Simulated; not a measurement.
# IrCe2Sn8, r2SCAN: a self-consistent calculation at fixed positions

Program: an electronic-structure code (development build), plane waves with its own PAW datasets. The cell is a known structure type with other elements put in, at an estimated volume. It was generated, and needn't be a real material.

## Input

Lengths are in Å, energies in eV and positions fractional. Keys for the starting density, mixing and convergence are left out.

```yaml
crystal:
  lattice:
    - [4.685822, 0.0, 0.0]
    - [0.0, 4.685822, 0.0]
    - [0.0, 0.0, 12.233696]
  atoms:
    - { symbol: Ir, position: [0.0, 0.0, 0.5] }
    - { symbol: Ce, position: [0.0, 0.0, 0.80602] }
    - { symbol: Ce, position: [0.0, 0.0, 0.19398] }
    - { symbol: Sn, position: [0.5, 0.0, 0.0] }
    - { symbol: Sn, position: [0.0, 0.5, 0.0] }
    - { symbol: Sn, position: [0.0, 0.5, 0.61993] }
    - { symbol: Sn, position: [0.5, 0.0, 0.61993] }
    - { symbol: Sn, position: [0.0, 0.5, 0.38007] }
    - { symbol: Sn, position: [0.5, 0.0, 0.38007] }
    - { symbol: Sn, position: [0.5, 0.5, 0.80562] }
    - { symbol: Sn, position: [0.5, 0.5, 0.19438] }
kpoints:
  mp_grid: { grid: [4, 4, 2], shift: [0.0, 0.0, 0.5] }
magnetization:
  spin_polarized: false
scf:
  occupations: { method: cold, width: 0.0107 }
  lower_state_search: standard
hamiltonian:
  pseudopotentials: { kind: paw }
  xc: r2scan
basis:
  ecutwfc: 500
```

## Result

- Free energy: -73441.5188 eV per cell, -6676.5017 eV per atom (its zero depends on the PAW datasets)
- Energy extrapolated to zero smearing: -73441.5186 eV per cell
- Valence electrons: 153
- k-points at the start of the run: 6
- Spin: not polarised

Electrons near each atom are the smooth valence density's integral over a sphere (radii in Å: Ir 1.40, Ce 1.40, Sn 1.40). The spheres may overlap, only waves up to 11 Å⁻¹ are summed, and the values aren't ionic charges.

| Atom | Electrons |
|---|---|
| Ir 1 | 16.11 |
| Ce 2 | 9.36 |
| Ce 3 | 9.36 |
| Sn 4 | 12.25 |
| Sn 5 | 12.25 |
| Sn 6 | 12.33 |
| Sn 7 | 12.33 |
| Sn 8 | 12.33 |
| Sn 9 | 12.33 |
| Sn 10 | 12.27 |
| Sn 11 | 12.27 |

Long-wave Fourier components of the smooth valence density, as its integral over the cell times exp(-iG·r), in electrons:

| h k l | d, Å | Re | Im |
|---|---|---|---|
| 0 0 1 | 12.234 | -11.8 | 0.00 |
| 0 0 2 | 6.117 | 9.43 | 0.00 |
| 0 1 0 | 4.686 | 7.39 | 0.00 |
| 1 0 0 | 4.686 | 7.39 | 0.00 |
| 0 1 1 | 4.376 | -15.3 | 0.00 |
| 0 1 -1 | 4.376 | -15.3 | 0.00 |
| 1 0 1 | 4.376 | -15.3 | 0.00 |
| 1 0 -1 | 4.376 | -15.3 | 0.00 |
| 0 0 3 | 4.078 | 3.92 | 0.00 |
| 0 1 2 | 3.720 | 17.4 | 0.00 |
| 0 1 -2 | 3.720 | 17.4 | 0.00 |
| 1 0 2 | 3.720 | 17.4 | 0.00 |
| 1 0 -2 | 3.720 | 17.4 | 0.00 |
| 1 1 0 | 3.313 | -13.9 | 0.00 |

This state isn't known to be the ground state.
